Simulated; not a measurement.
# O6Sr2CuTe, PBE: a self-consistent calculation at fixed positions

Program: an electronic-structure code (development build), plane waves with its own PAW datasets. The cell is strained, with displaced atoms. It was generated, and needn't be a real material.

## Input

Lengths are in Å, energies in eV and positions fractional. Keys for the starting density, mixing and convergence are left out.

```yaml
crystal:
  lattice:
    - [-0.045442, 5.47421, -0.015643]
    - [5.512199, -0.045442, 0.004757]
    - [2.72967, 2.726577, -4.320503]
  atoms:
    - { symbol: O, position: [0.208269, 0.289211, 0.018986] }
    - { symbol: O, position: [0.33569, 0.793736, 0.975327] }
    - { symbol: O, position: [0.808072, 0.682878, 0.983027] }
    - { symbol: O, position: [0.712014, 0.192135, 0.992289] }
    - { symbol: O, position: [0.276365, 0.268312, 0.437114] }
    - { symbol: O, position: [0.732054, 0.730443, 0.551598] }
    - { symbol: Sr, position: [0.743949, 0.264306, 0.492587] }
    - { symbol: Sr, position: [0.272553, 0.761119, 0.475622] }
    - { symbol: Cu, position: [0.978809, 0.971871, 0.039068] }
    - { symbol: Te, position: [0.491769, 0.492153, 0.015157] }
kpoints:
  mp_grid: { grid: [4, 4, 4], shift: [0.0, 0.5, 0.0] }
magnetization:
  spin_polarized: false
scf:
  occupations: { method: gaussian, width: 0.1051 }
  lower_state_search: "off"
hamiltonian:
  pseudopotentials: { kind: paw }
  xc: pbe
basis:
  ecutwfc: 420
```

## Result

- Free energy: -24100.0703 eV per cell, -2410.0070 eV per atom (its zero depends on the PAW datasets)
- Energy extrapolated to zero smearing: -24100.0533 eV per cell
- Valence electrons: 91
- k-points at the start of the run: 32
- Spin: not polarised

Electrons near each atom are the smooth valence density's integral over a sphere (radii in Å: O 0.95, Sr 1.40, Cu 1.40, Te 1.40). The spheres may overlap, only waves up to 11 Å⁻¹ are summed, and the values aren't ionic charges.

| Atom | Electrons |
|---|---|
| O 1 | 5.75 |
| O 2 | 5.78 |
| O 3 | 5.75 |
| O 4 | 5.67 |
| O 5 | 5.79 |
| O 6 | 5.69 |
| Sr 7 | 8.04 |
| Sr 8 | 8.04 |
| Cu 9 | 18.59 |
| Te 10 | 15.60 |

Long-wave Fourier components of the smooth valence density, as its integral over the cell times exp(-iG·r), in electrons:

| h k l | d, Å | Re | Im |
|---|---|---|---|
| 0 1 0 | 4.649 | 2.76 | 2.17 |
| 0 1 1 | 4.642 | 0.95 | -0.67 |
| 1 0 1 | 4.634 | 1.18 | -1.30 |
| 1 0 0 | 4.611 | 1.00 | 2.17 |
| 0 0 1 | 4.315 | 25.7 | -5.71 |
| 1 -1 0 | 3.916 | 23.2 | -0.46 |
| 1 1 1 | 3.852 | 22.9 | 1.27 |
| 1 -1 1 | 2.908 | 21.6 | -4.08 |
| 1 -1 -1 | 2.893 | 21.2 | 5.38 |
| 1 1 2 | 2.878 | 22.3 | -2.63 |
| 1 1 0 | 2.870 | 20.2 | 3.23 |
| 0 2 1 | 2.756 | 26.2 | -0.96 |
| 2 0 1 | 2.737 | 25.4 | 2.26 |
| 1 0 2 | 2.552 | 7.66 | -3.54 |

This state isn't known to be the ground state.
